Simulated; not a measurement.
# Rh8B4, PBE: a self-consistent calculation at fixed positions

Program: an electronic-structure code (development build), plane waves with its own PAW datasets. The cell is strained, with displaced atoms. It was generated, and needn't be a real material.

## Input

Lengths are in Å, energies in eV and positions fractional. Keys for the starting density, mixing and convergence are left out.

```yaml
crystal:
  lattice:
    - [5.492309, 0.123102, 0.00078]
    - [0.090396, 3.937841, -0.017826]
    - [0.00107, -0.033323, 7.484751]
  atoms:
    - { symbol: Rh, position: [0.156198, 0.238285, 0.570985] }
    - { symbol: Rh, position: [0.343707, 0.762753, 0.068983] }
    - { symbol: Rh, position: [0.668791, 0.251364, 0.911391] }
    - { symbol: Rh, position: [0.839604, 0.741753, 0.43406] }
    - { symbol: Rh, position: [0.022678, 0.250384, 0.193535] }
    - { symbol: Rh, position: [0.460723, 0.754511, 0.696279] }
    - { symbol: Rh, position: [0.52916, 0.245921, 0.298558] }
    - { symbol: Rh, position: [0.962326, 0.751093, 0.797663] }
    - { symbol: B, position: [0.724562, 0.25853, 0.599438] }
    - { symbol: B, position: [0.786594, 0.745692, 0.106848] }
    - { symbol: B, position: [0.24056, 0.244967, 0.905264] }
    - { symbol: B, position: [0.283963, 0.737196, 0.396757] }
kpoints:
  mp_grid: { grid: [4, 5, 3], shift: [0.5, 0.0, 0.0] }
magnetization:
  spin_polarized: false
scf:
  occupations: { method: fermi_dirac }
  lower_state_search: "off"
hamiltonian:
  pseudopotentials: { kind: paw }
  xc: pbe
basis:
  ecutwfc: 420
```

## Result

- Free energy: -51844.9234 eV per cell, -4320.4103 eV per atom (its zero depends on the PAW datasets)
- Energy extrapolated to zero smearing: -51844.7287 eV per cell
- Valence electrons: 148
- k-points at the start of the run: 30
- Spin: not polarised

Electrons near each atom are the smooth valence density's integral over a sphere (radii in Å: Rh 1.40, B 1.15). The spheres may overlap, only waves up to 11 Å⁻¹ are summed, and the values aren't ionic charges.

| Atom | Electrons |
|---|---|
| Rh 1 | 16.20 |
| Rh 2 | 16.19 |
| Rh 3 | 16.22 |
| Rh 4 | 16.20 |
| Rh 5 | 16.11 |
| Rh 6 | 16.13 |
| Rh 7 | 16.09 |
| Rh 8 | 16.12 |
| B 9 | 2.46 |
| B 10 | 2.39 |
| B 11 | 2.42 |
| B 12 | 2.40 |

Long-wave Fourier components of the smooth valence density, as its integral over the cell times exp(-iG·r), in electrons:

| h k l | d, Å | Re | Im |
|---|---|---|---|
| 0 0 1 | 7.484 | -0.78 | 2.06 |
| 1 0 0 | 5.488 | 0.60 | 1.22 |
| 1 0 1 | 4.427 | -8.78 | 0.09 |
| 1 0 -1 | 4.425 | -7.02 | -0.25 |
| 0 1 0 | 3.935 | 1.69 | -0.04 |
| 0 0 2 | 3.742 | -7.77 | -0.63 |
| 0 1 -1 | 3.496 | 20.8 | -0.94 |
| 0 1 1 | 3.470 | -19.6 | -0.14 |
| 1 1 0 | 3.269 | 0.05 | -2.97 |
| 1 -1 0 | 3.131 | -1.67 | -1.20 |
| 1 0 2 | 3.093 | -28.1 | -3.29 |
| 1 0 -2 | 3.091 | 31.2 | -0.27 |
| 1 1 -1 | 3.003 | 25.5 | -2.00 |
| 1 1 1 | 2.988 | 24.5 | 0.61 |

This state isn't known to be the ground state.
